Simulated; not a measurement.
# Ir2CSi2Ce, PBE: a self-consistent calculation at fixed positions

Program: an electronic-structure code (development build), plane waves with its own PAW datasets. The cell is a known structure type with other elements put in, then strained and with its atoms displaced. It was generated, and needn't be a real material.

## Input

Lengths are in Å, energies in eV and positions fractional. Keys for the starting density, mixing and convergence are left out.

```yaml
crystal:
  lattice:
    - [-0.000159, 4.060557, 0.000473]
    - [4.069058, -0.000159, -0.001766]
    - [2.036825, 2.029563, -5.471715]
  atoms:
    - { symbol: Ir, position: [0.75385, 0.265649, 0.502843] }
    - { symbol: Ir, position: [0.226045, 0.755434, 0.498794] }
    - { symbol: C, position: [0.997138, 0.987147, 0.995286] }
    - { symbol: Si, position: [0.154623, 0.135503, 0.721822] }
    - { symbol: Si, position: [0.877048, 0.855413, 0.276079] }
    - { symbol: Ce, position: [0.502673, 0.504709, 0.992832] }
kpoints:
  mp_grid: { grid: [5, 5, 4], shift: [0.5, 0.0, 0.0] }
magnetization:
  spin_polarized: true
scf:
  occupations: { method: fermi_dirac, width: 0.0421 }
hamiltonian:
  pseudopotentials: { kind: paw }
  xc: pbe
basis:
  ecutwfc: 420
```

## Result

- Free energy: -31970.2299 eV per cell, -5328.3717 eV per atom (its zero depends on the PAW datasets)
- Energy extrapolated to zero smearing: -31970.2170 eV per cell
- Valence electrons: 58
- k-points at the start of the run: 51
- Spin: collinear
- Total spin moment of the cell: about 0.8 μB

Electrons near each atom are the smooth valence density's integral over a sphere (radii in Å: Ir 1.40, C 1.06, Si 1.40, Ce 1.40). The spheres may overlap, only waves up to 11 Å⁻¹ are summed, and the values aren't ionic charges. The spin moments are the program's own, from other spheres that don't overlap.

| Atom | Electrons | Spin moment, μB |
|---|---|---|
| Ir 1 | 16.35 | -0.01 |
| Ir 2 | 16.36 | -0.01 |
| C 3 | 4.56 | -0.01 |
| Si 4 | 5.31 | 0.00 |
| Si 5 | 5.23 | 0.00 |
| Ce 6 | 9.28 | 0.69 |

Long-wave Fourier components of the smooth valence density, as its integral over the cell times exp(-iG·r), in electrons:

| h k l | d, Å | Re | Im |
|---|---|---|---|
| 0 0 1 | 5.471 | -17.5 | 0.64 |
| 0 1 1 | 3.815 | 0.14 | 0.25 |
| 0 1 0 | 3.813 | -1.78 | 0.56 |
| 1 0 0 | 3.807 | 1.14 | 0.06 |
| 1 0 1 | 3.807 | -3.40 | -0.39 |
| 1 -1 0 | 2.874 | -10.3 | -2.89 |
| 1 1 1 | 2.874 | -10.3 | 0.32 |
| 0 0 2 | 2.736 | 22.4 | 0.29 |
| 0 1 2 | 2.717 | -3.89 | 0.13 |
| 0 1 -1 | 2.715 | -2.50 | 0.34 |
| 1 0 -1 | 2.714 | -4.15 | 0.25 |
| 1 0 2 | 2.713 | -0.81 | 0.14 |
| 1 -1 -1 | 2.545 | 21.6 | 1.98 |
| 1 1 2 | 2.545 | 21.5 | 0.29 |

This state isn't known to be the ground state. An open f shell has many self-consistent states, and a run often ends in a higher one.
